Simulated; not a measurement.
# Pb2Ga4O8, a composed functional: a self-consistent calculation at fixed positions

Program: an electronic-structure code (development build), plane waves with its own PAW datasets. The cell matches entry 2002297 of the Crystallography Open Database, at 1.038 times its volume per atom.

## Input

Lengths are in Å, energies in eV and positions fractional. Keys for the starting density, mixing and convergence are left out.

```yaml
crystal:
  lattice:
    - [5.45376327, 0.0, 0.0]
    - [0.0, 8.68127344, 0.0]
    - [-2.5612642, 0.0, 4.62254779]
  atoms:
    - { symbol: Pb, position: [0.0599, 0.25, 0.0302] }
    - { symbol: Pb, position: [0.947, 0.7501, 0.974] }
    - { symbol: Ga, position: [0.3488, 0.0535, 0.7127] }
    - { symbol: Ga, position: [0.6585, 0.9486, 0.368] }
    - { symbol: Ga, position: [0.6576, 0.5523, 0.3674] }
    - { symbol: Ga, position: [0.3478, 0.4476, 0.7118] }
    - { symbol: O, position: [0.3684, 0.0607, 0.3715] }
    - { symbol: O, position: [0.3668, 0.4426, 0.3667] }
    - { symbol: O, position: [0.0042, 0.9985, 0.6753] }
    - { symbol: O, position: [0.001, 0.5028, 0.6724] }
    - { symbol: O, position: [0.6349, 0.8408, 0.0012] }
    - { symbol: O, position: [0.6399, 0.5608, 0.0042] }
    - { symbol: O, position: [0.6242, 0.7523, 0.4883] }
    - { symbol: O, position: [0.3868, 0.2494, 0.8706] }
kpoints:
  mp_grid: { grid: [4, 2, 4], shift: [0.5, 0.5, 0.0] }
magnetization:
  spin_polarized: false
scf:
  occupations: { method: fermi_dirac, width: 0.0641 }
  lower_state_search: "off"
hamiltonian:
  pseudopotentials: { kind: paw }
  xc: { exchange: r2scan, correlation: pbesol }
basis:
  ecutwfc: 500
```

## Result

- Free energy: -43614.3275 eV per cell, -3115.3091 eV per atom (its zero depends on the PAW datasets)
- Energy extrapolated to zero smearing: -43614.3275 eV per cell
- Valence electrons: 128
- k-points at the start of the run: 16
- Spin: not polarised

Electrons near each atom are the smooth valence density's integral over a sphere (radii in Å: Pb 1.40, Ga 1.40, O 0.95). The spheres may overlap, only waves up to 11 Å⁻¹ are summed, and the values aren't ionic charges.

| Atom | Electrons |
|---|---|
| Pb 1 | 11.80 |
| Pb 2 | 12.14 |
| Ga 3 | 12.71 |
| Ga 4 | 12.85 |
| Ga 5 | 13.15 |
| Ga 6 | 13.06 |
| O 7 | 5.75 |
| O 8 | 5.76 |
| O 9 | 5.75 |
| O 10 | 5.76 |
| O 11 | 5.69 |
| O 12 | 5.75 |
| O 13 | 5.78 |
| O 14 | 5.77 |

Long-wave Fourier components of the smooth valence density, as the integral over the cell of the density times exp(-iG·r), in electrons:

| h k l | d, Å | Re | Im |
|---|---|---|---|
| 0 1 0 | 8.681 | -2.33 | 3.05 |
| 1 0 0 | 4.770 | -16.2 | 0.33 |
| 1 0 -1 | 4.623 | -2.37 | -9.71 |
| 0 0 1 | 4.622 | -2.36 | 9.76 |
| 0 2 0 | 4.341 | 22.6 | 0.88 |
| 1 1 0 | 4.181 | -31.2 | -2.32 |
| 1 -1 0 | 4.181 | 33.6 | -0.79 |
| 1 1 -1 | 4.081 | 9.36 | 1.83 |
| 1 -1 -1 | 4.081 | -6.70 | -4.92 |
| 0 1 1 | 4.080 | 7.32 | -2.38 |
| 0 1 -1 | 4.080 | -11.5 | -3.00 |
| 1 2 0 | 3.211 | -21.4 | -4.18 |
| 1 -2 0 | 3.211 | -19.4 | -2.85 |
| 1 2 -1 | 3.164 | -26.3 | -7.68 |

This state isn't known to be the ground state.
